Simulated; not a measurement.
# RhSiCu2S4, r2SCAN +U: a self-consistent calculation at fixed positions

Program: an electronic-structure code (development build), plane waves with its own PAW datasets. The cell is a known structure type with other elements put in, then strained and with its atoms displaced. It was generated, and needn't be a real material.

## Input

Lengths are in Å, energies in eV and positions fractional. Keys for the starting density, mixing and convergence are left out.

```yaml
crystal:
  lattice:
    - [-0.00255, 5.484346, -0.0124]
    - [5.235035, -0.00255, -0.01905]
    - [2.634908, 2.753047, -5.065883]
  atoms:
    - { symbol: Rh, position: [0.017646, 0.011971, 0.00119], spin: 2.0 }
    - { symbol: Si, position: [0.49744, 0.487024, 0.009224] }
    - { symbol: Cu, position: [0.745717, 0.256459, 0.515811], spin: 0.93 }
    - { symbol: Cu, position: [0.254426, 0.74519, 0.509683], spin: 0.93 }
    - { symbol: S, position: [0.380323, 0.389732, 0.751072] }
    - { symbol: S, position: [0.593481, 0.142123, 0.257417] }
    - { symbol: S, position: [0.84916, 0.861901, 0.778549] }
    - { symbol: S, position: [0.130378, 0.616942, 0.255213] }
kpoints:
  mp_grid: { grid: [4, 4, 4], shift: [0.5, 0.0, 0.5] }
magnetization:
  spin_polarized: true
scf:
  occupations: { method: gaussian, width: 0.0497 }
  lower_state_search: "off"
hamiltonian:
  pseudopotentials: { kind: paw }
  xc: r2scan
  hubbard:
    projectors: all-electron-ortho-atomic
    sites:
      - { species: Cu, l: d, u_eff: 4.19 }
      - { species: Rh, l: d, u_eff: 1.8 }
basis:
  ecutwfc: 500
```

## Result

- Free energy: -23941.2630 eV per cell, -2992.6579 eV per atom (its zero depends on the PAW datasets)
- Valence electrons: 83
- Spin: collinear
- Total spin moment of the cell: about 3.0 μB

Electrons near each atom are the smooth valence density's integral over a sphere (radii in Å: Rh 1.40, Si 1.40, Cu 1.40, S 1.32). The spheres may overlap, only waves up to 11 Å⁻¹ are summed, and the values aren't ionic charges. The spin moments are the program's own, from other spheres that don't overlap.

| Atom | Electrons | Spin moment, μB |
|---|---|---|
| Rh 1 | 16.28 | 1.53 |
| Si 2 | 3.81 | 0.03 |
| Cu 3 | 18.81 | 0.08 |
| Cu 4 | 18.86 | 0.08 |
| S 5 | 5.70 | 0.12 |
| S 6 | 5.61 | 0.09 |
| S 7 | 5.55 | 0.11 |
| S 8 | 5.57 | 0.14 |

Long-wave Fourier components of the smooth valence density, as its integral over the cell times exp(-iG·r), in electrons:

| h k l | d, Å | Re | Im |
|---|---|---|---|
| 0 0 1 | 5.050 | -17.1 | 2.42 |
| 1 0 1 | 4.829 | 11.0 | -0.97 |
| 1 0 0 | 4.810 | 9.35 | -1.77 |
| 0 1 1 | 4.662 | 12.8 | -0.77 |
| 0 1 0 | 4.634 | 9.31 | -1.12 |
| 1 -1 0 | 3.789 | -17.7 | -1.00 |
| 1 1 1 | 3.785 | -18.0 | 0.73 |
| 1 1 2 | 3.041 | 39.7 | -17.7 |
| 1 -1 -1 | 3.034 | 42.5 | -8.25 |
| 1 -1 1 | 3.027 | 40.6 | 7.72 |
| 1 1 0 | 3.016 | 40.2 | 8.41 |
| 1 0 2 | 2.875 | 9.91 | -0.61 |
| 1 0 -1 | 2.863 | 11.7 | -0.68 |
| 0 1 2 | 2.841 | 7.39 | 0.08 |

This state isn't known to be the ground state.
